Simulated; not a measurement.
# Rb2Ga14, r2SCAN: a self-consistent calculation at fixed positions

Program: an electronic-structure code (development build), plane waves with its own PAW datasets. The cell is a slab in vacuum. It was generated, and needn't be a real material.

## Input

Lengths are in Å, energies in eV and positions fractional. Keys for the starting density, mixing and convergence are left out.

```yaml
crystal:
  lattice:
    - [6.58615, 0.0, 0.0]
    - [-3.292771, -5.696395, 0.0]
    - [0.0, 0.0, 22.340058]
  atoms:
    - { symbol: Rb, position: [0.932407, 0.056833, 0.185455] }
    - { symbol: Rb, position: [0.275147, 0.71357, 0.127274] }
    - { symbol: Ga, position: [0.072192, 0.883183, 0.354829] }
    - { symbol: Ga, position: [0.664635, 0.893774, 0.329329] }
    - { symbol: Ga, position: [0.09298, 0.265066, 0.338216] }
    - { symbol: Ga, position: [0.466479, 0.493994, 0.39279] }
    - { symbol: Ga, position: [0.484416, 0.123747, 0.374935] }
    - { symbol: Ga, position: [0.869457, 0.459683, 0.387959] }
    - { symbol: Ga, position: [0.654457, 0.395438, 0.094791] }
    - { symbol: Ga, position: [0.621137, 0.377461, 0.212773] }
    - { symbol: Ga, position: [0.831423, 0.20653, 0.027514] }
    - { symbol: Ga, position: [0.19288, 0.171474, 0.027224] }
    - { symbol: Ga, position: [0.826078, 0.809764, 0.039314] }
    - { symbol: Ga, position: [0.438233, 0.573456, 0.273273] }
    - { symbol: Ga, position: [0.372946, 0.979312, 0.25614] }
    - { symbol: Ga, position: [0.950713, 0.575732, 0.257196] }
kpoints:
  mp_grid: { grid: [3, 3, 1], shift: [0.0, 0.5, 0.0] }
magnetization:
  spin_polarized: false
scf:
  occupations: { method: gaussian, width: 0.2783 }
  lower_state_search: "off"
hamiltonian:
  pseudopotentials: { kind: paw }
  xc: r2scan
basis:
  ecutwfc: 500
```

## Result

- Free energy: -59615.2530 eV per cell, -3725.9533 eV per atom (its zero depends on the PAW datasets)
- Energy extrapolated to zero smearing: -59615.1126 eV per cell
- Valence electrons: 200
- k-points at the start of the run: 5
- Spin: not polarised

Electrons near each atom are the smooth valence density's integral over a sphere (radii in Å: Rb 1.40, Ga 1.40). The spheres may overlap, only waves up to 11 Å⁻¹ are summed, and the values aren't ionic charges.

| Atom | Electrons |
|---|---|
| Rb 1 | 7.49 |
| Rb 2 | 7.47 |
| Ga 3 | 12.10 |
| Ga 4 | 12.18 |
| Ga 5 | 12.15 |
| Ga 6 | 11.99 |
| Ga 7 | 12.16 |
| Ga 8 | 11.98 |
| Ga 9 | 11.88 |
| Ga 10 | 12.32 |
| Ga 11 | 11.87 |
| Ga 12 | 11.85 |
| Ga 13 | 11.89 |
| Ga 14 | 12.15 |
| Ga 15 | 11.97 |
| Ga 16 | 12.10 |

Long-wave Fourier components of the smooth valence density, as the integral over the cell of the density times exp(-iG·r), in electrons:

| h k l | d, Å | Re | Im |
|---|---|---|---|
| 0 0 1 | 22.340 | 8.37 | -138 |
| 0 0 2 | 11.170 | -25.7 | 30.8 |
| 0 0 3 | 7.447 | 70.1 | -24.9 |
| 1 0 0 | 5.702 | -3.23 | 17.3 |
| 1 -1 0 | 5.702 | 9.00 | -18.9 |
| 0 1 0 | 5.696 | -6.82 | -17.4 |
| 0 0 4 | 5.585 | -6.73 | -42.3 |
| 1 0 1 | 5.525 | 19.3 | 24.4 |
| 1 0 -1 | 5.525 | 6.12 | 3.67 |
| 1 -1 1 | 5.525 | -7.46 | 2.68 |
| 1 -1 -1 | 5.525 | 24.5 | -0.09 |
| 0 1 1 | 5.520 | 5.04 | 0.29 |
| 0 1 -1 | 5.520 | 12.2 | -19.1 |
| 1 0 2 | 5.079 | 27.9 | 8.20 |

This state isn't known to be the ground state.
